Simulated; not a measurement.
# IAs4O6K, a composed functional: a self-consistent calculation at fixed positions

Program: an electronic-structure code (development build), plane waves with its own PAW datasets. The cell is disordered. It was generated, and needn't be a real material.

## Input

Lengths are in Å, energies in eV and positions fractional. Keys for the starting density, mixing and convergence are left out.

```yaml
crystal:
  lattice:
    - [5.655466, -0.618739, -1.152144]
    - [-0.294144, 5.947122, -0.128405]
    - [0.097082, 0.083326, 6.73315]
  atoms:
    - { symbol: I, position: [0.42986, 0.855982, 0.855125] }
    - { symbol: As, position: [0.611271, 0.149841, 0.215483] }
    - { symbol: As, position: [0.777487, 0.588111, 0.813676] }
    - { symbol: As, position: [0.065892, 0.636913, 0.517026] }
    - { symbol: As, position: [0.160928, 0.61529, 0.133083] }
    - { symbol: O, position: [0.400932, 0.103855, 0.4977] }
    - { symbol: O, position: [0.702536, 0.793195, 0.361775] }
    - { symbol: O, position: [0.031627, 0.129461, 0.239743] }
    - { symbol: O, position: [0.650767, 0.452629, 0.46457] }
    - { symbol: O, position: [0.442564, 0.33995, 0.91118] }
    - { symbol: O, position: [0.653061, 0.554138, 0.135856] }
    - { symbol: K, position: [0.949013, 0.122824, 0.699356] }
kpoints:
  mp_grid: { grid: [3, 3, 3], shift: [0.5, 0.5, 0.0] }
magnetization:
  spin_polarized: false
scf:
  occupations: { method: cold, width: 0.02 }
  lower_state_search: "off"
hamiltonian:
  pseudopotentials: { kind: paw }
  xc: { exchange: { rpbe: 0.46, pbe: 0.54 }, correlation: pbe }
basis:
  ecutwfc: 420
```

## Result

- Free energy: -31879.7280 eV per cell, -2656.6440 eV per atom (its zero depends on the PAW datasets)
- Energy extrapolated to zero smearing: -31879.7282 eV per cell
- Valence electrons: 122
- k-points at the start of the run: 14
- Spin: not polarised

Electrons near each atom are the smooth valence density's integral over a sphere (radii in Å: I 1.40, As 1.40, O 0.95, K 1.40). The spheres may overlap, only waves up to 11 Å⁻¹ are summed, and the values aren't ionic charges.

| Atom | Electrons |
|---|---|
| I 1 | 14.99 |
| As 2 | 13.36 |
| As 3 | 13.63 |
| As 4 | 13.54 |
| As 5 | 13.48 |
| O 6 | 5.26 |
| O 7 | 5.28 |
| O 8 | 5.25 |
| O 9 | 5.30 |
| O 10 | 5.32 |
| O 11 | 5.28 |
| K 12 | 7.85 |

Long-wave Fourier components of the smooth valence density, as the integral over the cell of the density times exp(-iG·r), in electrons:

| h k l | d, Å | Re | Im |
|---|---|---|---|
| 0 0 1 | 6.612 | 4.50 | -2.83 |
| 0 1 0 | 5.884 | -11.4 | 14.5 |
| 1 0 0 | 5.635 | -7.06 | 8.99 |
| 1 0 -1 | 4.756 | -14.6 | -3.28 |
| 0 1 -1 | 4.483 | 7.89 | 4.15 |
| 1 -1 0 | 4.426 | -20.8 | -14.5 |
| 0 1 1 | 4.313 | -13.6 | 1.65 |
| 1 0 1 | 3.937 | -13.8 | -2.51 |
| 1 -1 -1 | 3.900 | -5.85 | 0.21 |
| 1 1 0 | 3.787 | -6.52 | 3.41 |
| 1 1 -1 | 3.526 | -20.6 | -0.18 |
| 1 -1 1 | 3.490 | 2.31 | 13.9 |
| 0 0 2 | 3.306 | -9.75 | 3.43 |
| 1 0 -2 | 3.121 | 10.2 | 2.66 |

This state isn't known to be the ground state.
